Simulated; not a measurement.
# Ir4B4Ce2, PBE: a self-consistent calculation at fixed positions

Program: an electronic-structure code (development build), plane waves with its own PAW datasets. The cell is strained, with displaced atoms. It was generated, and needn't be a real material.

## Input

Lengths are in Å, energies in eV and positions fractional. Keys for the starting density, mixing and convergence are left out.

```yaml
crystal:
  lattice:
    - [0.060526, 4.69846, 2.988881]
    - [-0.042269, -4.738243, 3.050872]
    - [5.525982, 0.078226, -3.003733]
  atoms:
    - { symbol: Ir, position: [0.747204, 0.497748, 0.98435] }
    - { symbol: Ir, position: [0.98186, 0.728075, 0.497281] }
    - { symbol: Ir, position: [0.236275, 0.507014, 0.992873] }
    - { symbol: Ir, position: [0.996558, 0.210931, 0.492907] }
    - { symbol: B, position: [0.723629, 0.816214, 0.236352] }
    - { symbol: B, position: [0.088877, 0.454321, 0.270154] }
    - { symbol: B, position: [0.313372, 0.21088, 0.731639] }
    - { symbol: B, position: [0.943313, 0.536036, 0.76291] }
    - { symbol: Ce, position: [0.361621, 0.104969, 0.216198] }
    - { symbol: Ce, position: [0.627762, 0.901146, 0.754988] }
kpoints:
  mp_grid: { grid: [4, 4, 3], shift: [0.0, 0.0, 0.5] }
magnetization:
  spin_polarized: false
scf:
  occupations: { method: fermi_dirac }
  lower_state_search: "off"
hamiltonian:
  pseudopotentials: { kind: paw }
  xc: pbe
basis:
  ecutwfc: 420
```

## Result

- Free energy: -61521.9767 eV per cell, -6152.1977 eV per atom (its zero depends on the PAW datasets)
- Energy extrapolated to zero smearing: -61521.7384 eV per cell
- Valence electrons: 104
- k-points at the start of the run: 26
- Spin: not polarised

Electrons near each atom are the smooth valence density's integral over a sphere (radii in Å: Ir 1.40, B 1.15, Ce 1.40). The spheres may overlap, only waves up to 11 Å⁻¹ are summed, and the values aren't ionic charges.

| Atom | Electrons |
|---|---|
| Ir 1 | 16.43 |
| Ir 2 | 16.17 |
| Ir 3 | 16.36 |
| Ir 4 | 16.43 |
| B 5 | 3.15 |
| B 6 | 2.86 |
| B 7 | 3.06 |
| B 8 | 3.29 |
| Ce 9 | 9.30 |
| Ce 10 | 9.31 |

Long-wave Fourier components of the smooth valence density, as its integral over the cell times exp(-iG·r), in electrons:

| h k l | d, Å | Re | Im |
|---|---|---|---|
| 0 0 1 | 5.534 | 1.89 | 1.39 |
| 1 -1 0 | 4.717 | -0.20 | -0.23 |
| 0 1 -1 | 4.656 | -20.1 | 1.92 |
| 0 1 0 | 4.633 | -15.8 | 0.23 |
| 1 0 0 | 4.628 | 20.0 | 1.27 |
| 1 0 -1 | 4.570 | -17.2 | -0.71 |
| 1 -1 1 | 3.629 | -10.4 | -2.11 |
| 1 -1 -1 | 3.553 | 2.40 | 0.33 |
| 1 1 -1 | 3.020 | -0.45 | 0.01 |
| 1 0 1 | 3.004 | -25.7 | -2.66 |
| 0 1 -2 | 3.002 | -23.1 | 5.24 |
| 0 1 1 | 2.984 | -23.6 | -1.70 |
| 1 0 -2 | 2.957 | 27.0 | -1.70 |
| 0 0 2 | 2.767 | 23.9 | 2.45 |

This state isn't known to be the ground state.
